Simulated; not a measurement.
# Ag3Y3Mg3, r2SCAN: a self-consistent calculation at fixed positions

Program: an electronic-structure code (development build), plane waves with its own PAW datasets. The cell is a crystal's, with a point defect. It was generated, and needn't be a real material.

## Input

Lengths are in Å, energies in eV and positions fractional. Keys for the starting density, mixing and convergence are left out.

```yaml
crystal:
  lattice:
    - [3.729785, 6.561838, 0.005824]
    - [-4.064244, 6.754938, 0.007403]
    - [-0.000853, 0.004125, 4.089634]
  atoms:
    - { symbol: Ag, position: [0.593096, 0.40523, 0.502864] }
    - { symbol: "Y", position: [0.411279, 0.998129, 0.480469] }
    - { symbol: "Y", position: [0.001177, 0.585106, 0.524746] }
    - { symbol: "Y", position: [0.335773, 0.334164, 0.012696] }
    - { symbol: Ag, position: [0.667679, 0.680464, 0.982077] }
    - { symbol: Ag, position: [0.024785, 0.005691, 0.467622] }
    - { symbol: Mg, position: [0.242652, 0.752568, 0.998464] }
    - { symbol: Mg, position: [0.745484, 0.006904, 0.002214] }
    - { symbol: Mg, position: [0.996432, 0.276949, 0.963446] }
kpoints:
  mp_grid: { grid: [3, 3, 5], shift: [0.5, 0.0, 0.0] }
magnetization:
  spin_polarized: false
scf:
  occupations: { method: fermi_dirac }
  lower_state_search: "off"
hamiltonian:
  pseudopotentials: { kind: paw }
  xc: r2scan
basis:
  ecutwfc: 500
```

## Result

- Free energy: -40169.2565 eV per cell, -4463.2507 eV per atom (its zero depends on the PAW datasets)
- Energy extrapolated to zero smearing: -40169.1560 eV per cell
- Valence electrons: 120
- k-points at the start of the run: 23
- Spin: not polarised

Electrons near each atom are the smooth valence density's integral over a sphere (radii in Å: Ag 1.40, Y 1.40, Mg 1.40). The spheres may overlap, only waves up to 11 Å⁻¹ are summed, and the values aren't ionic charges.

| Atom | Electrons |
|---|---|
| Ag 1 | 17.94 |
| Y 2 | 8.86 |
| Y 3 | 8.87 |
| Y 4 | 9.09 |
| Ag 5 | 18.11 |
| Ag 6 | 18.16 |
| Mg 7 | 8.94 |
| Mg 8 | 8.93 |
| Mg 9 | 9.00 |

Long-wave Fourier components of the smooth valence density, as the integral over the cell of the density times exp(-iG·r), in electrons:

| h k l | d, Å | Re | Im |
|---|---|---|---|
| 0 1 0 | 6.871 | -0.08 | 1.91 |
| 1 1 0 | 6.652 | 12.3 | -9.09 |
| 1 0 0 | 6.579 | 0.04 | 9.34 |
| 0 0 1 | 4.090 | 2.21 | 0.40 |
| 1 2 0 | 3.939 | 14.0 | -6.02 |
| 1 -1 0 | 3.893 | 20.3 | -6.10 |
| 2 1 0 | 3.774 | 11.5 | -5.02 |
| 0 1 1 | 3.516 | -6.14 | 7.11 |
| 0 1 -1 | 3.512 | -4.83 | 18.0 |
| 1 1 1 | 3.487 | -19.6 | -6.47 |
| 1 1 -1 | 3.481 | -23.7 | 0.68 |
| 1 0 1 | 3.474 | -7.71 | 4.40 |
| 1 0 -1 | 3.472 | -2.55 | 4.87 |
| 0 2 0 | 3.436 | 8.83 | 3.48 |

This state isn't known to be the ground state.
